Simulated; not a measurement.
# Te3, PBE0 with spin-orbit coupling: a self-consistent calculation at fixed positions

Program: an electronic-structure code (development build), plane waves with its own PAW datasets. The cell matches entry 9008580 of the Crystallography Open Database, at 0.995 times its volume per atom.

## Input

Lengths are in Å, energies in eV and positions fractional. Keys for the starting density, mixing and convergence are left out.

```yaml
crystal:
  lattice:
    - [2.219667, 3.844562, 0.0]
    - [-2.219657, 3.844562, 0.0]
    - [0.0, 0.0, 5.904802]
  atoms:
    - { symbol: Te, position: [0.269, 0.731, 0.16667] }
    - { symbol: Te, position: [0.0, 0.269, 0.83334] }
    - { symbol: Te, position: [0.731, 0.0, 0.5] }
kpoints:
  mp_grid: { grid: [3, 3, 2], shift: [0, 0, 0] }
magnetization:
  noncollinear: true
  spin_orbit: true
scf:
  occupations: { method: fermi_dirac }
hamiltonian:
  pseudopotentials: { kind: paw_fr }
  xc: pbe0
basis:
  ecutwfc: 420
```

## Result

The hybrid ran on the mesh above. Its free energy and density were then corrected to a 5×5×3 mesh, by adding the change that a PBE run showed between the two meshes.

- Free energy: -20944.0657 eV per cell, -6981.3552 eV per atom (its zero depends on the PAW datasets)
- Valence electrons: 48
- k-points at the start of the run: 6
- Spin: spinor wavefunctions, with every site's spin moment under 0.01 μB

Electrons near each atom are the smooth valence density's integral over a sphere (radii in Å: Te 1.40). The spheres may overlap, only waves up to 11 Å⁻¹ are summed, and the values aren't ionic charges.

| Atom | Electrons |
|---|---|
| Te 1 | 13.99 |
| Te 2 | 13.99 |
| Te 3 | 13.99 |

Long-wave Fourier components of the smooth valence density, as its integral over the cell times exp(-iG·r), in electrons:

| h k l | d, Å | Re | Im |
|---|---|---|---|
| 1 0 0 | 3.845 | 8.47 | 0.00 |
| 0 1 0 | 3.845 | 8.47 | 0.00 |
| 1 1 0 | 3.845 | 8.47 | 0.00 |
| 0 1 1 | 3.222 | 5.92 | 0.00 |
| 0 1 -1 | 3.222 | -28.1 | 0.00 |
| 1 0 1 | 3.222 | -2.96 | -5.13 |
| 1 0 -1 | 3.222 | 14.1 | -24.4 |
| 1 1 1 | 3.222 | 14.1 | -24.4 |
| 1 1 -1 | 3.222 | -2.96 | -5.13 |
| 0 1 2 | 2.342 | 20.7 | 0.00 |
| 0 1 -2 | 2.342 | -4.52 | 0.00 |
| 1 0 2 | 2.342 | -10.4 | 18.0 |
| 1 0 -2 | 2.342 | 2.26 | 3.92 |
| 1 1 2 | 2.342 | 2.26 | 3.92 |

This state isn't known to be the ground state.
